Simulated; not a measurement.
# H2CaPdO6, PBE: a self-consistent calculation at fixed positions

Program: an electronic-structure code (development build), plane waves with its own PAW datasets. The cell is a known structure type with other elements put in, at an estimated volume. It was generated, and needn't be a real material.

## Input

Lengths are in Å, energies in eV and positions fractional. Keys for the starting density, mixing and convergence are left out.

```yaml
crystal:
  lattice:
    - [0.0, 3.498442, 3.498442]
    - [3.498442, 0.0, 3.498442]
    - [3.498442, 3.498442, 0.0]
  atoms:
    - { symbol: H, position: [0.25, 0.25, 0.25] }
    - { symbol: H, position: [0.75, 0.75, 0.75] }
    - { symbol: Ca, position: [0.5, 0.5, 0.5] }
    - { symbol: Pd, position: [0.0, 0.0, 0.0] }
    - { symbol: O, position: [0.767, 0.233, 0.233] }
    - { symbol: O, position: [0.233, 0.767, 0.233] }
    - { symbol: O, position: [0.233, 0.767, 0.767] }
    - { symbol: O, position: [0.767, 0.233, 0.767] }
    - { symbol: O, position: [0.233, 0.233, 0.767] }
    - { symbol: O, position: [0.767, 0.767, 0.233] }
kpoints:
  mp_grid: { grid: [5, 5, 5], shift: [0.0, 0.0, 0.0] }
magnetization:
  spin_polarized: false
scf:
  occupations: { method: fermi_dirac }
  lower_state_search: "off"
hamiltonian:
  pseudopotentials: { kind: paw }
  xc: pbe
basis:
  ecutwfc: 420
```

## Result

- Free energy: -12193.4742 eV per cell, -1219.3474 eV per atom (its zero depends on the PAW datasets)
- Energy extrapolated to zero smearing: -12193.3332 eV per cell
- Valence electrons: 66
- k-points at the start of the run: 10
- Spin: not polarised

Electrons near each atom are the smooth valence density's integral over a sphere (radii in Å: H 0.66, Ca 1.40, Pd 1.40, O 0.95). The spheres may overlap, only waves up to 11 Å⁻¹ are summed, and the values aren't ionic charges.

| Atom | Electrons |
|---|---|
| H 1 | 0.35 |
| H 2 | 0.35 |
| Ca 3 | 11.13 |
| Pd 4 | 23.08 |
| O 5 | 5.93 |
| O 6 | 5.93 |
| O 7 | 5.93 |
| O 8 | 5.93 |
| O 9 | 5.93 |
| O 10 | 5.93 |

Long-wave Fourier components of the smooth valence density, as its integral over the cell times exp(-iG·r), in electrons:

| h k l | d, Å | Re | Im |
|---|---|---|---|
| 0 1 0 | 4.040 | 9.50 | 0.00 |
| 1 0 0 | 4.040 | 9.50 | 0.00 |
| 1 1 1 | 4.040 | 9.50 | 0.00 |
| 0 0 1 | 4.040 | 9.50 | 0.00 |
| 1 1 0 | 3.498 | 27.7 | 0.00 |
| 0 1 1 | 3.498 | 27.7 | 0.00 |
| 1 0 1 | 3.498 | 27.7 | 0.00 |
| 1 2 1 | 2.474 | 7.61 | 0.00 |
| 1 -1 0 | 2.474 | 7.61 | 0.00 |
| 2 1 1 | 2.474 | 7.61 | 0.00 |
| 0 1 -1 | 2.474 | 7.61 | 0.00 |
| 1 0 -1 | 2.474 | 7.61 | 0.00 |
| 1 1 2 | 2.474 | 7.61 | 0.00 |
| 0 2 1 | 2.110 | 3.24 | 0.00 |

This state isn't known to be the ground state.
